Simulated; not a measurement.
# Ni2Si, r2SCAN: a self-consistent calculation at fixed positions

Program: an electronic-structure code (development build), plane waves with its own PAW datasets. The cell is a known structure type with other elements put in, at an estimated volume. It was generated, and needn't be a real material.

## Input

Lengths are in Å, energies in eV and positions fractional. Keys for the starting density, mixing and convergence are left out.

```yaml
crystal:
  lattice:
    - [0.0, 3.705617, 0.0]
    - [3.705617, 0.0, 0.0]
    - [1.852808, 1.852808, -2.798454]
  atoms:
    - { symbol: Ni, position: [0.75, 0.25, 0.5] }
    - { symbol: Ni, position: [0.25, 0.75, 0.5] }
    - { symbol: Si, position: [0.0, 0.0, 0.0] }
kpoints:
  mp_grid: { grid: [6, 6, 6], shift: [0.0, 0.0, 0.5] }
magnetization:
  spin_polarized: false
scf:
  occupations: { method: fermi_dirac, width: 0.0184 }
  lower_state_search: "off"
hamiltonian:
  pseudopotentials: { kind: paw }
  xc: r2scan
basis:
  ecutwfc: 500
```

## Result

- Free energy: -12330.7519 eV per cell, -4110.2506 eV per atom (its zero depends on the PAW datasets)
- Energy extrapolated to zero smearing: -12330.7511 eV per cell
- Valence electrons: 40
- k-points at the start of the run: 28
- Spin: not polarised

Electrons near each atom are the smooth valence density's integral over a sphere (radii in Å: Ni 1.38, Si 1.40). The spheres may overlap, only waves up to 11 Å⁻¹ are summed, and the values aren't ionic charges.

| Atom | Electrons |
|---|---|
| Ni 1 | 18.03 |
| Ni 2 | 18.03 |
| Si 3 | 3.92 |

Long-wave Fourier components of the smooth valence density, as its integral over the cell times exp(-iG·r), in electrons:

| h k l | d, Å | Re | Im |
|---|---|---|---|
| 0 1 0 | 3.090 | 1.13 | 0.00 |
| 1 0 0 | 3.090 | 1.13 | 0.00 |
| 0 1 1 | 3.090 | 1.13 | 0.00 |
| 1 0 1 | 3.090 | 1.13 | 0.00 |
| 0 0 1 | 2.799 | -25.4 | 0.00 |
| 1 1 1 | 2.620 | -24.6 | 0.00 |
| 1 -1 0 | 2.620 | -24.6 | 0.00 |
| 1 1 0 | 1.913 | 20.1 | 0.00 |
| 1 -1 1 | 1.913 | 20.1 | 0.00 |
| 1 -1 -1 | 1.913 | 20.1 | 0.00 |
| 1 1 2 | 1.913 | 20.1 | 0.00 |
| 0 2 1 | 1.853 | 19.5 | 0.00 |
| 2 0 1 | 1.853 | 19.5 | 0.00 |
| 1 0 -1 | 1.666 | -0.27 | 0.00 |

This state isn't known to be the ground state.
